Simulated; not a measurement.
# PdCl4Sr2, PBE with spin-orbit coupling: a self-consistent calculation at fixed positions

Program: an electronic-structure code (development build), plane waves with its own PAW datasets. The cell is a known structure type with other elements put in, then strained and with its atoms displaced. It was generated, and needn't be a real material.

## Input

Lengths are in Å, energies in eV and positions fractional. Keys for the starting density, mixing and convergence are left out.

```yaml
crystal:
  lattice:
    - [6.888356, 0.013849, 0.056649]
    - [0.013849, 6.931455, -0.083179]
    - [0.032945, -0.048373, 3.909973]
  atoms:
    - { symbol: Pd, position: [0.010915, 0.99922, 0.003137], spin: 1, spin_axis: [0.00842, -0.01237, 0.99989] }
    - { symbol: Cl, position: [0.256268, 0.223723, 0.981258] }
    - { symbol: Cl, position: [0.769437, 0.207872, 0.979906] }
    - { symbol: Cl, position: [0.760335, 0.790507, 0.042792] }
    - { symbol: Cl, position: [0.218506, 0.745799, 0.036849] }
    - { symbol: Sr, position: [0.505772, 0.019731, 0.481861] }
    - { symbol: Sr, position: [0.01443, 0.492088, 0.470875] }
kpoints:
  mp_grid: { grid: [3, 3, 5], shift: [0.0, 0.5, 0.5] }
magnetization:
  noncollinear: true
  spin_orbit: true
scf:
  occupations: { method: fermi_dirac }
hamiltonian:
  pseudopotentials: { kind: paw_fr }
  xc: pbe
basis:
  ecutwfc: 420
```

## Result

- Free energy: -18392.3309 eV per cell, -2627.4758 eV per atom (its zero depends on the PAW datasets)
- Energy extrapolated to zero smearing: -18392.2845 eV per cell
- Valence electrons: 66
- k-points at the start of the run: 45
- Spin: spinor wavefunctions, with every site's spin moment under 0.01 μB

Electrons near each atom are the smooth valence density's integral over a sphere (radii in Å: Pd 1.40, Cl 1.28, Sr 1.40). The spheres may overlap, only waves up to 11 Å⁻¹ are summed, and the values aren't ionic charges.

| Atom | Electrons |
|---|---|
| Pd 1 | 17.79 |
| Cl 2 | 6.35 |
| Cl 3 | 6.41 |
| Cl 4 | 6.37 |
| Cl 5 | 6.36 |
| Sr 6 | 8.00 |
| Sr 7 | 7.97 |

Long-wave Fourier components of the smooth valence density, as its integral over the cell times exp(-iG·r), in electrons:

| h k l | d, Å | Re | Im |
|---|---|---|---|
| 0 1 0 | 6.930 | 20.5 | -1.21 |
| 1 0 0 | 6.888 | 18.5 | -1.49 |
| 1 1 0 | 4.896 | 1.52 | 3.49 |
| 1 -1 0 | 4.875 | 1.68 | 0.30 |
| 0 0 1 | 3.909 | 20.7 | -3.27 |
| 0 2 0 | 3.465 | 8.03 | -2.41 |
| 2 0 0 | 3.444 | 7.18 | -2.95 |
| 0 1 -1 | 3.441 | 12.4 | 0.77 |
| 1 0 1 | 3.424 | 14.2 | -1.41 |
| 1 0 -1 | 3.375 | 13.9 | 0.24 |
| 0 1 1 | 3.369 | 18.0 | 0.90 |
| 1 2 0 | 3.101 | 9.64 | 1.30 |
| 1 -1 1 | 3.094 | 21.5 | 0.61 |
| 1 -2 0 | 3.090 | 12.2 | -2.09 |

This state isn't known to be the ground state.
